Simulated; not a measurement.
# Si4O8, a composed functional: a self-consistent calculation at fixed positions

Program: an electronic-structure code (development build), plane waves with its own PAW datasets. The cell matches entry 9006286 of the Crystallography Open Database, at 1.011 times its volume per atom.

## Input

Lengths are in Å, energies in eV and positions fractional. Keys for the starting density, mixing and convergence are left out.

```yaml
crystal:
  lattice:
    - [5.0661236, 0.0, 0.0]
    - [0.0, 6.68043493, 0.0]
    - [0.0, 0.0, 4.95462914]
  atoms:
    - { symbol: Si, position: [0.05215, 0.625, 0.0] }
    - { symbol: Si, position: [0.94785, 0.375, 0.5] }
    - { symbol: Si, position: [0.44785, 0.125, 0.5] }
    - { symbol: Si, position: [0.55215, 0.875, 0.0] }
    - { symbol: O, position: [0.02858, 0.5685, 0.31851] }
    - { symbol: O, position: [0.97142, 0.4315, 0.81851] }
    - { symbol: O, position: [0.47142, 0.0685, 0.81851] }
    - { symbol: O, position: [0.52858, 0.9315, 0.31851] }
    - { symbol: O, position: [0.14569, 0.19001, 0.4135] }
    - { symbol: O, position: [0.85431, 0.80999, 0.9135] }
    - { symbol: O, position: [0.35431, 0.69001, 0.9135] }
    - { symbol: O, position: [0.64569, 0.30999, 0.4135] }
kpoints:
  mp_grid: { grid: [4, 3, 4], shift: [0.0, 0.5, 0.0] }
magnetization:
  spin_polarized: false
scf:
  occupations: { method: fermi_dirac }
  lower_state_search: "off"
hamiltonian:
  pseudopotentials: { kind: paw }
  xc: { exchange: r2scan, correlation: pbe }
basis:
  ecutwfc: 500
```

## Result

- Free energy: -7120.6917 eV per cell, -593.3910 eV per atom (its zero depends on the PAW datasets)
- Energy extrapolated to zero smearing: -7120.6917 eV per cell
- Valence electrons: 64
- k-points at the start of the run: 18
- Spin: not polarised

Electrons near each atom are the smooth valence density's integral over a sphere (radii in Å: Si 1.40, O 0.95). The spheres may overlap, only waves up to 11 Å⁻¹ are summed, and the values aren't ionic charges.

| Atom | Electrons |
|---|---|
| Si 1 | 6.96 |
| Si 2 | 6.96 |
| Si 3 | 6.96 |
| Si 4 | 6.96 |
| O 5 | 6.02 |
| O 6 | 6.02 |
| O 7 | 6.02 |
| O 8 | 6.02 |
| O 9 | 5.99 |
| O 10 | 5.99 |
| O 11 | 5.99 |
| O 12 | 5.99 |

Long-wave Fourier components of the smooth valence density, as the integral over the cell of the density times exp(-iG·r), in electrons:

| h k l | d, Å | Re | Im |
|---|---|---|---|
| 1 1 0 | 4.037 | -18.3 | 0.00 |
| 1 -1 0 | 4.037 | -18.3 | 0.00 |
| 0 1 1 | 3.980 | -2.16 | 17.3 |
| 0 1 -1 | 3.980 | 2.16 | 17.3 |
| 0 2 0 | 3.340 | -1.51 | 0.00 |
| 1 1 1 | 3.130 | 0.00 | 4.23 |
| 1 1 -1 | 3.130 | 0.00 | 4.23 |
| 1 -1 1 | 3.130 | 0.00 | 4.23 |
| 1 -1 -1 | 3.130 | 0.00 | 4.23 |
| 1 2 0 | 2.789 | -12.7 | 0.00 |
| 1 -2 0 | 2.789 | 12.7 | 0.00 |
| 2 0 0 | 2.533 | 12.5 | 0.00 |
| 0 0 2 | 2.477 | -1.27 | 26.1 |
| 1 2 1 | 2.430 | -13.9 | 8.86 |

This state isn't known to be the ground state.
